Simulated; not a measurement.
# F8Ba2Ag2, a composed functional: a self-consistent calculation at fixed positions

Program: an electronic-structure code (development build), plane waves with its own PAW datasets. The cell is a known structure type with other elements put in, at an estimated volume. It was generated, and needn't be a real material.

## Input

Lengths are in Å, energies in eV and positions fractional. Keys for the starting density, mixing and convergence are left out.

```yaml
crystal:
  lattice:
    - [4.658781, 0.0, 0.0]
    - [2.32939, -7.271278, 0.0]
    - [0.0, 0.0, -5.777679]
  atoms:
    - { symbol: F, position: [0.9321, 0.1358, 0.965] }
    - { symbol: F, position: [0.0679, 0.8642, 0.465] }
    - { symbol: F, position: [0.4812, 0.0376, 0.6635] }
    - { symbol: F, position: [0.5188, 0.9624, 0.1635] }
    - { symbol: F, position: [0.302, 0.396, 0.7573] }
    - { symbol: F, position: [0.698, 0.604, 0.2573] }
    - { symbol: F, position: [0.3291, 0.3418, 0.245] }
    - { symbol: F, position: [0.6709, 0.6582, 0.745] }
    - { symbol: Ba, position: [0.137, 0.726, 0.0] }
    - { symbol: Ba, position: [0.863, 0.274, 0.5] }
    - { symbol: Ag, position: [0.4074, 0.1852, 0.9761] }
    - { symbol: Ag, position: [0.5926, 0.8148, 0.4761] }
kpoints:
  mp_grid: { grid: [4, 3, 3], shift: [0.0, 0.5, 0.5] }
magnetization:
  spin_polarized: false
scf:
  occupations: { method: cold, width: 0.0648 }
  lower_state_search: "off"
hamiltonian:
  pseudopotentials: { kind: paw }
  xc: { exchange: b88, correlation: none }
basis:
  ecutwfc: 420
```

## Result

- Free energy: -33278.1424 eV per cell, -2773.1785 eV per atom (its zero depends on the PAW datasets)
- Energy extrapolated to zero smearing: -33278.1417 eV per cell
- Valence electrons: 114
- k-points at the start of the run: 14
- Spin: not polarised

Electrons near each atom are the smooth valence density's integral over a sphere (radii in Å: F 0.96, Ba 1.40, Ag 1.40). The spheres may overlap, only waves up to 11 Å⁻¹ are summed, and the values aren't ionic charges.

| Atom | Electrons |
|---|---|
| F 1 | 6.68 |
| F 2 | 6.68 |
| F 3 | 6.74 |
| F 4 | 6.74 |
| F 5 | 6.72 |
| F 6 | 6.72 |
| F 7 | 6.74 |
| F 8 | 6.74 |
| Ba 9 | 7.27 |
| Ba 10 | 7.27 |
| Ag 11 | 18.50 |
| Ag 12 | 18.50 |

Long-wave Fourier components of the smooth valence density, as its integral over the cell times exp(-iG·r), in electrons:

| h k l | d, Å | Re | Im |
|---|---|---|---|
| 0 1 0 | 7.271 | 15.3 | 0.00 |
| 0 1 1 | 4.524 | 5.99 | -25.2 |
| 0 1 -1 | 4.524 | -5.99 | -25.2 |
| 1 0 0 | 4.437 | -29.2 | 0.00 |
| 1 1 0 | 4.437 | -29.2 | 0.00 |
| 0 2 0 | 3.636 | -20.9 | 0.00 |
| 1 0 1 | 3.519 | 3.19 | -17.0 |
| 1 0 -1 | 3.519 | -3.19 | -17.0 |
| 1 1 1 | 3.519 | -3.19 | 17.0 |
| 1 1 -1 | 3.519 | 3.19 | 17.0 |
| 1 -1 0 | 3.359 | 11.5 | 0.00 |
| 1 2 0 | 3.359 | 11.5 | 0.00 |
| 0 2 1 | 3.077 | 9.06 | -28.0 |
| 0 2 -1 | 3.077 | -9.06 | -28.0 |

This state isn't known to be the ground state.
